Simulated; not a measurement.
# NaCN, a composed functional: a self-consistent calculation at fixed positions

Program: an electronic-structure code (development build), plane waves with its own PAW datasets. The cell is a crystal's, with a point defect. It was generated, and needn't be a real material.

## Input

Lengths are in Å, energies in eV and positions fractional. Keys for the starting density, mixing and convergence are left out.

```yaml
crystal:
  lattice:
    - [1.157993, -3.341685, 0.002529]
    - [0.007936, 1.878154, -3.003851]
    - [4.215438, 3.345825, -0.014178]
  atoms:
    - { symbol: Na, position: [0.517665, 0.520765, 0.509298] }
    - { symbol: C, position: [0.987892, 0.979629, 0.959643] }
    - { symbol: "N", position: [0.065639, 0.901586, 0.240407] }
kpoints:
  mp_grid: { grid: [4, 4, 2], shift: [0, 0, 0] }
magnetization:
  spin_polarized: false
scf:
  occupations: { method: fermi_dirac }
hamiltonian:
  pseudopotentials: { kind: paw }
  xc:
    exchange: pbe
    correlation: pbe
    exx: { coeff: 0.157, omega: 0.294 }
basis:
  ecutwfc: 420
```

## Result

The hybrid ran on the mesh above. Its free energy and density were then corrected to a 6×6×4 mesh, by adding the change that a PBE run showed between the two meshes.

- Free energy: -2119.7083 eV per cell, -706.5694 eV per atom (its zero depends on the PAW datasets)
- Valence electrons: 18
- k-points at the start of the run: 20
- Spin: not polarised

Electrons near each atom are the smooth valence density's integral over a sphere (radii in Å: Na 1.40, C 1.06, N 1.02). The spheres may overlap, only waves up to 11 Å⁻¹ are summed, and the values aren't ionic charges.

| Atom | Electrons |
|---|---|
| Na 1 | 8.26 |
| C 2 | 3.69 |
| N 3 | 4.87 |

Long-wave Fourier components of the smooth valence density, as the integral over the cell of the density times exp(-iG·r), in electrons:

| h k l | d, Å | Re | Im |
|---|---|---|---|
| 0 0 1 | 4.970 | -4.34 | -3.17 |
| 1 -1 -1 | 3.006 | -1.54 | 0.34 |
| 0 1 0 | 3.001 | -1.64 | 3.11 |
| 1 0 0 | 2.999 | -1.30 | -0.43 |
| 0 1 1 | 2.840 | 10.3 | -2.90 |
| 1 -1 0 | 2.832 | 10.2 | -2.68 |
| 1 0 -1 | 2.832 | 9.95 | 2.08 |
| 0 0 2 | 2.485 | 4.65 | -0.18 |
| 1 -1 -2 | 2.373 | 6.06 | 2.26 |
| 1 0 1 | 2.366 | 6.36 | -2.82 |
| 0 1 -1 | 2.363 | 6.05 | 1.43 |
| 0 1 2 | 2.143 | -6.21 | 0.71 |
| 1 0 -2 | 2.136 | -6.49 | 0.45 |
| 1 -1 1 | 2.134 | -6.28 | -0.64 |

This state isn't known to be the ground state.
